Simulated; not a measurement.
# Pd8Pb16, PBE: a self-consistent calculation at fixed positions

Program: an electronic-structure code (development build), plane waves with its own PAW datasets. The cell is a slab in vacuum. It was generated, and needn't be a real material.

## Input

Lengths are in Å, energies in eV and positions fractional. Keys for the starting density, mixing and convergence are left out.

```yaml
crystal:
  lattice:
    - [5.981831, 0.0, 0.0]
    - [0.113209, 7.915068, 0.0]
    - [0.0, 0.0, 27.16598232]
  atoms:
    - { symbol: Pd, position: [0.001081, 0.995297, 0.44487168] }
    - { symbol: Pd, position: [0.987534, 0.988306, 0.66106988] }
    - { symbol: Pd, position: [0.999303, 0.494902, 0.34005671] }
    - { symbol: Pd, position: [0.982178, 0.484558, 0.55597095] }
    - { symbol: Pd, position: [0.508975, 0.990791, 0.33550232] }
    - { symbol: Pd, position: [0.498531, 0.981917, 0.5510003] }
    - { symbol: Pd, position: [0.479836, 0.491995, 0.44500734] }
    - { symbol: Pd, position: [0.486797, 0.47803, 0.66262537] }
    - { symbol: Pb, position: [0.384905, 0.408045, 0.31735723] }
    - { symbol: Pb, position: [0.384719, 0.414495, 0.53005433] }
    - { symbol: Pb, position: [0.630815, 0.89904, 0.47153823] }
    - { symbol: Pb, position: [0.603503, 0.900172, 0.68710868] }
    - { symbol: Pb, position: [0.126838, 0.575501, 0.42113577] }
    - { symbol: Pb, position: [0.135627, 0.575362, 0.64074324] }
    - { symbol: Pb, position: [0.888289, 0.091728, 0.36439762] }
    - { symbol: Pb, position: [0.885463, 0.083219, 0.57963776] }
    - { symbol: Pb, position: [0.600259, 0.594425, 0.35966628] }
    - { symbol: Pb, position: [0.610906, 0.568115, 0.57437135] }
    - { symbol: Pb, position: [0.352649, 0.090861, 0.42439083] }
    - { symbol: Pb, position: [0.38188, 0.077738, 0.63628238] }
    - { symbol: Pb, position: [0.880251, 0.406777, 0.47255528] }
    - { symbol: Pb, position: [0.879406, 0.388136, 0.6831711] }
    - { symbol: Pb, position: [0.105529, 0.916283, 0.31289132] }
    - { symbol: Pb, position: [0.114498, 0.895239, 0.53563504] }
kpoints:
  mp_grid: { grid: [3, 3, 1], shift: [0.5, 0.0, 0.0] }
magnetization:
  spin_polarized: false
scf:
  occupations: { method: fermi_dirac }
  lower_state_search: "off"
hamiltonian:
  pseudopotentials: { kind: paw }
  xc: pbe
efield:
  axis: 3
  dipole_correction: true
  amplitude: 0.071
basis:
  ecutwfc: 420
```

## Result

- Free energy: -246253.7492 eV per cell, -10260.5729 eV per atom (its zero depends on the PAW datasets)
- Energy extrapolated to zero smearing: -246253.5574 eV per cell
- Valence electrons: 368
- k-points at the start of the run: 5
- Spin: not polarised

Electrons near each atom are the smooth valence density's integral over a sphere (radii in Å: Pd 1.40, Pb 1.40). The spheres may overlap, only waves up to 11 Å⁻¹ are summed, and the values aren't ionic charges.

| Atom | Electrons |
|---|---|
| Pd 1 | 17.84 |
| Pd 2 | 17.51 |
| Pd 3 | 17.53 |
| Pd 4 | 17.77 |
| Pd 5 | 17.34 |
| Pd 6 | 17.75 |
| Pd 7 | 17.81 |
| Pd 8 | 17.59 |
| Pb 9 | 12.39 |
| Pb 10 | 12.65 |
| Pb 11 | 12.39 |
| Pb 12 | 12.28 |
| Pb 13 | 12.56 |
| Pb 14 | 12.48 |
| Pb 15 | 12.49 |
| Pb 16 | 12.49 |
| Pb 17 | 12.48 |
| Pb 18 | 12.67 |
| Pb 19 | 12.36 |
| Pb 20 | 12.42 |
| Pb 21 | 12.40 |
| Pb 22 | 12.23 |
| Pb 23 | 12.26 |
| Pb 24 | 12.44 |

Long-wave Fourier components of the smooth valence density, as the integral over the cell of the density times exp(-iG·r), in electrons:

| h k l | d, Å | Re | Im |
|---|---|---|---|
| 0 0 1 | 27.166 | -266 | 0.47 |
| 0 0 2 | 13.583 | 57.7 | -0.92 |
| 0 0 3 | 9.055 | 76.0 | 1.31 |
| 0 1 0 | 7.915 | -1.31 | -2.35 |
| 0 1 1 | 7.599 | 3.55 | 1.70 |
| 0 1 -1 | 7.599 | 0.51 | 1.67 |
| 0 1 2 | 6.839 | -3.57 | -0.68 |
| 0 1 -2 | 6.839 | -1.31 | 1.09 |
| 0 0 4 | 6.792 | -57.1 | -1.63 |
| 1 0 0 | 5.981 | -0.20 | -3.05 |
| 0 1 3 | 5.959 | -0.66 | -0.91 |
| 0 1 -3 | 5.959 | 1.67 | -4.09 |
| 1 0 1 | 5.841 | -13.7 | 1.34 |
| 1 0 -1 | 5.841 | 12.7 | 3.33 |

This state isn't known to be the ground state.
